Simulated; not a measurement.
# CaGd2, a composed functional: a self-consistent calculation at fixed positions

Program: an electronic-structure code (development build), plane waves with its own PAW datasets. The cell is a known structure type with other elements put in, at an estimated volume. It was generated, and needn't be a real material.

## Input

Lengths are in Å, energies in eV and positions fractional. Keys for the starting density, mixing and convergence are left out.

```yaml
crystal:
  lattice:
    - [0.0, 3.34645934, 3.34645934]
    - [3.34645934, 0.0, 3.34645934]
    - [3.34645934, 3.34645934, 0.0]
  atoms:
    - { symbol: Ca, position: [0.0, 0.0, 0.0] }
    - { symbol: Gd, position: [0.25, 0.25, 0.25], spin: 7.0 }
    - { symbol: Gd, position: [0.75, 0.75, 0.75], spin: 7.0 }
kpoints:
  mp_grid: { grid: [3, 3, 3], shift: [0, 0, 0] }
magnetization:
  spin_polarized: true
scf:
  occupations: { method: fermi_dirac }
  lower_state_search: full
hamiltonian:
  pseudopotentials: { kind: paw }
  xc:
    exchange: pbe
    correlation: pbe
    exx: { coeff: 0.354, omega: 0.131 }
basis:
  ecutwfc: 420
```

## Result

The hybrid ran on the mesh above. Its free energy and density were then corrected to a 5×5×5 mesh, by adding the change that a PBE run showed between the two meshes.

- Free energy: -20484.5967 eV per cell, -6828.1989 eV per atom (its zero depends on the PAW datasets)
- Valence electrons: 46
- Spin: collinear
- Total spin moment of the cell: about 18.8 μB

Electrons near each atom are the smooth valence density's integral over a sphere (radii in Å: Ca 1.40, Gd 1.40). The spheres may overlap, only waves up to 11 Å⁻¹ are summed, and the values aren't ionic charges. The spin moments are the program's own, from other spheres that don't overlap.

| Atom | Electrons | Spin moment, μB |
|---|---|---|
| Ca 1 | 9.00 | 0.54 |
| Gd 2 | 16.03 | 7.77 |
| Gd 3 | 16.04 | 7.76 |

Long-wave Fourier components of the smooth valence density, as its integral over the cell times exp(-iG·r), in electrons:

| h k l | d, Å | Re | Im |
|---|---|---|---|
| 0 0 1 | 3.864 | 6.63 | 0.00 |
| 0 1 0 | 3.864 | 6.63 | 0.00 |
| 1 0 0 | 3.864 | 6.63 | 0.00 |
| 1 1 1 | 3.864 | 6.63 | 0.00 |
| 0 1 1 | 3.346 | -16.5 | 0.00 |
| 1 0 1 | 3.346 | -16.5 | 0.00 |
| 1 1 0 | 3.346 | -16.5 | 0.00 |
| 0 1 -1 | 2.366 | 20.7 | 0.00 |
| 1 0 -1 | 2.366 | 20.7 | 0.00 |
| 1 1 2 | 2.366 | 20.7 | 0.00 |
| 1 2 1 | 2.366 | 20.7 | 0.00 |
| 1 -1 0 | 2.366 | 20.7 | 0.00 |
| 2 1 1 | 2.366 | 20.7 | 0.00 |
| 0 1 2 | 2.018 | 3.62 | -0.01 |

This state isn't known to be the ground state.
